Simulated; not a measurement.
# Zn16Ag8Au8, a composed functional: a self-consistent calculation at fixed positions

Program: an electronic-structure code (development build), plane waves with its own PAW datasets. The cell is a slab in vacuum. It was generated, and needn't be a real material.

## Input

Lengths are in Å, energies in eV and positions fractional. Keys for the starting density, mixing and convergence are left out.

```yaml
crystal:
  lattice:
    - [4.443349, 0.0, 0.0]
    - [2.221272, -3.847354, 0.0]
    - [0.0, 0.0, 44.94906663]
  atoms:
    - { symbol: Zn, position: [0.553414, 0.539622, 0.23713021] }
    - { symbol: Zn, position: [0.851656, 0.907269, 0.33065799] }
    - { symbol: Zn, position: [0.278267, 0.17791, 0.4087496] }
    - { symbol: Zn, position: [0.544109, 0.592446, 0.49043886] }
    - { symbol: Zn, position: [0.846965, 0.911445, 0.57666772] }
    - { symbol: Zn, position: [0.223685, 0.251453, 0.65505086] }
    - { symbol: Zn, position: [0.590798, 0.539991, 0.73890713] }
    - { symbol: Zn, position: [0.926873, 0.803144, 0.81089708] }
    - { symbol: Zn, position: [0.968523, 0.808994, 0.21193153] }
    - { symbol: Zn, position: [0.21937, 0.241345, 0.28456349] }
    - { symbol: Zn, position: [0.570328, 0.562305, 0.36368048] }
    - { symbol: Zn, position: [0.856921, 0.872318, 0.44704808] }
    - { symbol: Zn, position: [0.161671, 0.236937, 0.53209823] }
    - { symbol: Zn, position: [0.607394, 0.548976, 0.60791583] }
    - { symbol: Zn, position: [0.828297, 0.906543, 0.69124888] }
    - { symbol: Zn, position: [0.181276, 0.280898, 0.77492654] }
    - { symbol: Ag, position: [0.235859, 0.239725, 0.22793304] }
    - { symbol: Ag, position: [0.579807, 0.562084, 0.31077237] }
    - { symbol: Ag, position: [0.77989, 0.91511, 0.39364287] }
    - { symbol: Ag, position: [0.137327, 0.191089, 0.47289045] }
    - { symbol: Ag, position: [0.610591, 0.468448, 0.5561283] }
    - { symbol: Ag, position: [0.84529, 0.915441, 0.62928347] }
    - { symbol: Ag, position: [0.245328, 0.184044, 0.71219105] }
    - { symbol: Ag, position: [0.512821, 0.514996, 0.79420637] }
    - { symbol: Au, position: [0.575081, 0.514663, 0.18910293] }
    - { symbol: Au, position: [0.866373, 0.889904, 0.26430295] }
    - { symbol: Au, position: [0.143516, 0.284698, 0.34024946] }
    - { symbol: Au, position: [0.482215, 0.557796, 0.42874981] }
    - { symbol: Au, position: [0.806297, 0.887944, 0.51013575] }
    - { symbol: Au, position: [0.146082, 0.259552, 0.59097068] }
    - { symbol: Au, position: [0.552768, 0.506623, 0.67561472] }
    - { symbol: Au, position: [0.872752, 0.934029, 0.75552875] }
kpoints:
  mp_grid: { grid: [5, 5, 1], shift: [0.0, 0.0, 0.0] }
magnetization:
  spin_polarized: false
scf:
  occupations: { method: fermi_dirac }
  lower_state_search: "off"
hamiltonian:
  pseudopotentials: { kind: paw }
  xc: { exchange: r2scan, correlation: pbe }
efield:
  axis: 3
  dipole_correction: true
basis:
  ecutwfc: 500
```

## Result

- Free energy: -219317.5507 eV per cell, -6853.6735 eV per atom (its zero depends on the PAW datasets)
- Energy extrapolated to zero smearing: -219317.4398 eV per cell
- Valence electrons: 496
- k-points at the start of the run: 13
- Spin: not polarised

Electrons near each atom are the smooth valence density's integral over a sphere (radii in Å: Zn 1.40, Ag 1.40, Au 1.40). The spheres may overlap, only waves up to 11 Å⁻¹ are summed, and the values aren't ionic charges.

| Atom | Electrons |
|---|---|
| Zn 1 | 11.87 |
| Zn 2 | 11.47 |
| Zn 3 | 11.89 |
| Zn 4 | 11.53 |
| Zn 5 | 11.65 |
| Zn 6 | 11.35 |
| Zn 7 | 11.40 |
| Zn 8 | 11.24 |
| Zn 9 | 11.64 |
| Zn 10 | 11.40 |
| Zn 11 | 11.44 |
| Zn 12 | 11.42 |
| Zn 13 | 11.40 |
| Zn 14 | 11.79 |
| Zn 15 | 11.44 |
| Zn 16 | 11.45 |
| Ag 17 | 18.35 |
| Ag 18 | 18.29 |
| Ag 19 | 18.49 |
| Ag 20 | 18.24 |
| Ag 21 | 18.40 |
| Ag 22 | 18.26 |
| Ag 23 | 18.19 |
| Ag 24 | 18.29 |
| Au 25 | 17.96 |
| Au 26 | 17.98 |
| Au 27 | 18.13 |
| Au 28 | 18.00 |
| Au 29 | 17.96 |
| Au 30 | 18.18 |
| Au 31 | 17.99 |
| Au 32 | 18.03 |

Long-wave Fourier components of the smooth valence density, as its integral over the cell times exp(-iG·r), in electrons:

| h k l | d, Å | Re | Im |
|---|---|---|---|
| 0 0 1 | 44.949 | -216 | -2.18 |
| 0 0 2 | 22.474 | -100 | -4.26 |
| 0 0 3 | 14.983 | 12.0 | 5.32 |
| 0 0 4 | 11.237 | 60.8 | -0.67 |
| 0 0 5 | 8.990 | 40.8 | 1.20 |
| 0 0 6 | 7.492 | -22.6 | 0.22 |
| 0 0 7 | 6.421 | -36.1 | -8.73 |
| 0 0 8 | 5.619 | -23.8 | 14.1 |
| 0 0 9 | 4.994 | 33.7 | -7.30 |
| 0 0 10 | 4.495 | 34.3 | -7.91 |
| 0 0 11 | 4.086 | -37.2 | 11.1 |
| 1 0 0 | 3.848 | -7.05 | 37.9 |
| 1 1 0 | 3.848 | -0.34 | 4.35 |
| 0 1 0 | 3.847 | -19.4 | -9.78 |

This state isn't known to be the ground state.
